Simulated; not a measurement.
# Co2Nb2Tl8, r2SCAN: a self-consistent calculation at fixed positions

Program: an electronic-structure code (development build), plane waves with its own PAW datasets. The cell is a known structure type with other elements put in, then strained and with its atoms displaced. It was generated, and needn't be a real material.

## Input

Lengths are in Å, energies in eV and positions fractional. Keys for the starting density, mixing and convergence are left out.

```yaml
crystal:
  lattice:
    - [0.010379, 5.240343, 0.006738]
    - [8.490918, -2.603382, -0.016526]
    - [2.771993, -0.005706, -8.68145]
  atoms:
    - { symbol: Co, position: [0.188534, 0.386364, 0.199782] }
    - { symbol: Co, position: [0.805482, 0.608456, 0.801124] }
    - { symbol: Nb, position: [0.09322, 0.200779, 0.771591] }
    - { symbol: Nb, position: [0.896473, 0.792574, 0.226637] }
    - { symbol: Tl, position: [0.256569, 0.520875, 0.857401] }
    - { symbol: Tl, position: [0.745128, 0.480497, 0.146261] }
    - { symbol: Tl, position: [0.353384, 0.716821, 0.199135] }
    - { symbol: Tl, position: [0.643444, 0.281325, 0.79436] }
    - { symbol: Tl, position: [0.072114, 0.123151, 0.142456] }
    - { symbol: Tl, position: [0.955919, 0.885101, 0.863637] }
    - { symbol: Tl, position: [0.134983, 0.268543, 0.492041] }
    - { symbol: Tl, position: [0.878101, 0.733495, 0.511411] }
kpoints:
  mp_grid: { grid: [4, 3, 2], shift: [0.0, 0.5, 0.5] }
magnetization:
  spin_polarized: false
scf:
  occupations: { method: fermi_dirac }
  lower_state_search: "off"
hamiltonian:
  pseudopotentials: { kind: paw }
  xc: r2scan
basis:
  ecutwfc: 500
```

## Result

- Free energy: -111046.8532 eV per cell, -9253.9044 eV per atom (its zero depends on the PAW datasets)
- Energy extrapolated to zero smearing: -111046.6286 eV per cell
- Valence electrons: 164
- k-points at the start of the run: 12
- Spin: not polarised

Electrons near each atom are the smooth valence density's integral over a sphere (radii in Å: Co 1.39, Nb 1.40, Tl 1.40). The spheres may overlap, only waves up to 11 Å⁻¹ are summed, and the values aren't ionic charges.

| Atom | Electrons |
|---|---|
| Co 1 | 16.56 |
| Co 2 | 16.49 |
| Nb 3 | 11.51 |
| Nb 4 | 11.43 |
| Tl 5 | 11.28 |
| Tl 6 | 11.29 |
| Tl 7 | 11.41 |
| Tl 8 | 11.41 |
| Tl 9 | 11.40 |
| Tl 10 | 11.42 |
| Tl 11 | 11.47 |
| Tl 12 | 11.44 |

Long-wave Fourier components of the smooth valence density, as its integral over the cell times exp(-iG·r), in electrons:

| h k l | d, Å | Re | Im |
|---|---|---|---|
| 0 0 1 | 8.677 | 26.7 | -0.06 |
| 0 1 0 | 8.089 | -31.6 | -0.63 |
| 0 1 1 | 7.097 | -1.03 | 1.06 |
| 0 1 -1 | 5.180 | -14.3 | 0.04 |
| 1 0 0 | 4.992 | 46.8 | -1.63 |
| 1 -1 0 | 4.979 | 42.2 | -1.46 |
| 1 -1 -1 | 4.510 | -20.7 | 0.43 |
| 1 0 1 | 4.510 | -20.9 | -0.59 |
| 0 1 2 | 4.428 | 7.65 | 1.62 |
| 0 0 2 | 4.339 | -46.3 | -0.89 |
| 0 2 1 | 4.189 | 43.9 | 1.05 |
| 1 0 -1 | 4.165 | 20.4 | -0.53 |
| 1 -1 1 | 4.149 | 19.5 | -0.54 |
| 0 2 0 | 4.045 | -25.2 | -0.64 |

This state isn't known to be the ground state.
